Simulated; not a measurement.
# Ir4Sn4, r2SCAN: a self-consistent calculation at fixed positions

Program: an electronic-structure code (development build), plane waves with its own PAW datasets. The cell is disordered. It was generated, and needn't be a real material.

## Input

Lengths are in Å, energies in eV and positions fractional. Keys for the starting density, mixing and convergence are left out.

```yaml
crystal:
  lattice:
    - [5.159548, -0.828617, -0.3133]
    - [0.334492, 5.716074, 0.790033]
    - [0.06087, 0.448124, 5.393429]
  atoms:
    - { symbol: Ir, position: [0.916745, 0.614131, 0.932442] }
    - { symbol: Ir, position: [0.520785, 0.026691, 0.231079] }
    - { symbol: Ir, position: [0.325749, 0.449278, 0.245032] }
    - { symbol: Ir, position: [0.511504, 0.293129, 0.736001] }
    - { symbol: Sn, position: [0.001059, 0.132988, 0.031829] }
    - { symbol: Sn, position: [0.451699, 0.803265, 0.828738] }
    - { symbol: Sn, position: [0.929875, 0.180431, 0.518123] }
    - { symbol: Sn, position: [0.090145, 0.764276, 0.448247] }
kpoints:
  mp_grid: { grid: [4, 3, 4], shift: [0.5, 0.5, 0.0] }
magnetization:
  spin_polarized: false
scf:
  occupations: { method: fermi_dirac }
  lower_state_search: "off"
hamiltonian:
  pseudopotentials: { kind: paw }
  xc: r2scan
basis:
  ecutwfc: 500
```

## Result

- Free energy: -71944.9937 eV per cell, -8993.1242 eV per atom (its zero depends on the PAW datasets)
- Energy extrapolated to zero smearing: -71944.8967 eV per cell
- Valence electrons: 124
- k-points at the start of the run: 24
- Spin: not polarised

Electrons near each atom are the smooth valence density's integral over a sphere (radii in Å: Ir 1.40, Sn 1.40). The spheres may overlap, only waves up to 11 Å⁻¹ are summed, and the values aren't ionic charges.

| Atom | Electrons |
|---|---|
| Ir 1 | 15.87 |
| Ir 2 | 15.96 |
| Ir 3 | 15.92 |
| Ir 4 | 15.82 |
| Sn 5 | 12.43 |
| Sn 6 | 12.37 |
| Sn 7 | 12.42 |
| Sn 8 | 12.42 |

Long-wave Fourier components of the smooth valence density, as the integral over the cell of the density times exp(-iG·r), in electrons:

| h k l | d, Å | Re | Im |
|---|---|---|---|
| 0 1 0 | 5.614 | 3.31 | -7.96 |
| 0 0 1 | 5.277 | 8.27 | -2.84 |
| 1 0 0 | 5.201 | -2.02 | -7.31 |
| 0 1 1 | 4.335 | -7.37 | -0.92 |
| 1 -1 0 | 4.013 | -9.04 | 0.72 |
| 1 0 -1 | 3.779 | 9.85 | 6.54 |
| 1 1 0 | 3.643 | 1.94 | 13.4 |
| 1 0 1 | 3.634 | -14.1 | 2.68 |
| 1 -1 -1 | 3.520 | -11.7 | 0.89 |
| 0 1 -1 | 3.491 | -0.95 | 9.84 |
| 1 1 1 | 3.167 | -5.15 | -4.21 |
| 1 -1 1 | 2.945 | 14.8 | -0.56 |
| 1 1 -1 | 2.854 | -26.0 | -13.5 |
| 0 2 0 | 2.807 | -9.74 | -9.41 |

This state isn't known to be the ground state.
